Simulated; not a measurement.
# YH2Hf2Ir4, r2SCAN: a self-consistent calculation at fixed positions

Program: an electronic-structure code (development build), plane waves with its own PAW datasets. The cell is a stack of two films. It was generated, and needn't be a real material.

## Input

Lengths are in Å, energies in eV and positions fractional. Keys for the starting density, mixing and convergence are left out.

```yaml
crystal:
  lattice:
    - [4.653008, -0.000335, -0.028115]
    - [-2.326214, -3.980231, 0.013398]
    - [-0.054958, 0.00149, 8.98172]
  atoms:
    - { symbol: "Y", position: [0.575861, 0.979368, 0.116981] }
    - { symbol: H, position: [0.919836, 0.675632, 0.169545] }
    - { symbol: H, position: [0.22922, 0.276586, 0.06019] }
    - { symbol: Hf, position: [0.470136, 0.677898, 0.43327] }
    - { symbol: Hf, position: [0.121338, 0.993706, 0.584055] }
    - { symbol: Ir, position: [0.162321, 0.495281, 0.836635] }
    - { symbol: Ir, position: [0.681872, 0.513349, 0.839465] }
    - { symbol: Ir, position: [0.654137, 0.002461, 0.84501] }
    - { symbol: Ir, position: [0.816523, 0.320259, 0.501276] }
kpoints:
  mp_grid: { grid: [5, 5, 2], shift: [0.0, 0.5, 0.0] }
magnetization:
  spin_polarized: false
scf:
  occupations: { method: fermi_dirac }
  lower_state_search: "off"
hamiltonian:
  pseudopotentials: { kind: paw }
  xc: r2scan
basis:
  ecutwfc: 500
```

## Result

- Free energy: -83146.3655 eV per cell, -9238.4851 eV per atom (its zero depends on the PAW datasets)
- Energy extrapolated to zero smearing: -83146.2307 eV per cell
- Valence electrons: 133
- k-points at the start of the run: 26
- Spin: not polarised

Electrons near each atom are the smooth valence density's integral over a sphere (radii in Å: Y 1.40, H 0.66, Hf 1.40, Ir 1.40). The spheres may overlap, only waves up to 11 Å⁻¹ are summed, and the values aren't ionic charges.

| Atom | Electrons |
|---|---|
| Y 1 | 8.89 |
| H 2 | 0.56 |
| H 3 | 0.55 |
| Hf 4 | 24.02 |
| Hf 5 | 23.95 |
| Ir 6 | 16.71 |
| Ir 7 | 16.72 |
| Ir 8 | 16.97 |
| Ir 9 | 16.12 |

Long-wave Fourier components of the smooth valence density, as its integral over the cell times exp(-iG·r), in electrons:

| h k l | d, Å | Re | Im |
|---|---|---|---|
| 0 0 1 | 8.981 | -25.3 | 35.0 |
| 0 0 2 | 4.491 | 22.3 | 24.3 |
| 1 0 0 | 4.017 | -11.0 | 7.44 |
| 1 -1 0 | 4.017 | -5.24 | 18.1 |
| 0 1 0 | 3.980 | 0.04 | 9.01 |
| 1 0 -1 | 3.682 | -5.24 | -1.89 |
| 1 -1 -1 | 3.681 | -20.0 | 0.72 |
| 1 -1 1 | 3.653 | -2.92 | 4.94 |
| 1 0 1 | 3.653 | -7.60 | 25.2 |
| 0 1 -1 | 3.639 | -12.4 | -4.61 |
| 0 1 1 | 3.639 | 2.01 | -6.23 |
| 1 0 -2 | 3.010 | 13.5 | 21.7 |
| 1 -1 -2 | 3.009 | 29.4 | 11.3 |
| 0 0 3 | 2.994 | -48.0 | 0.27 |

This state isn't known to be the ground state.
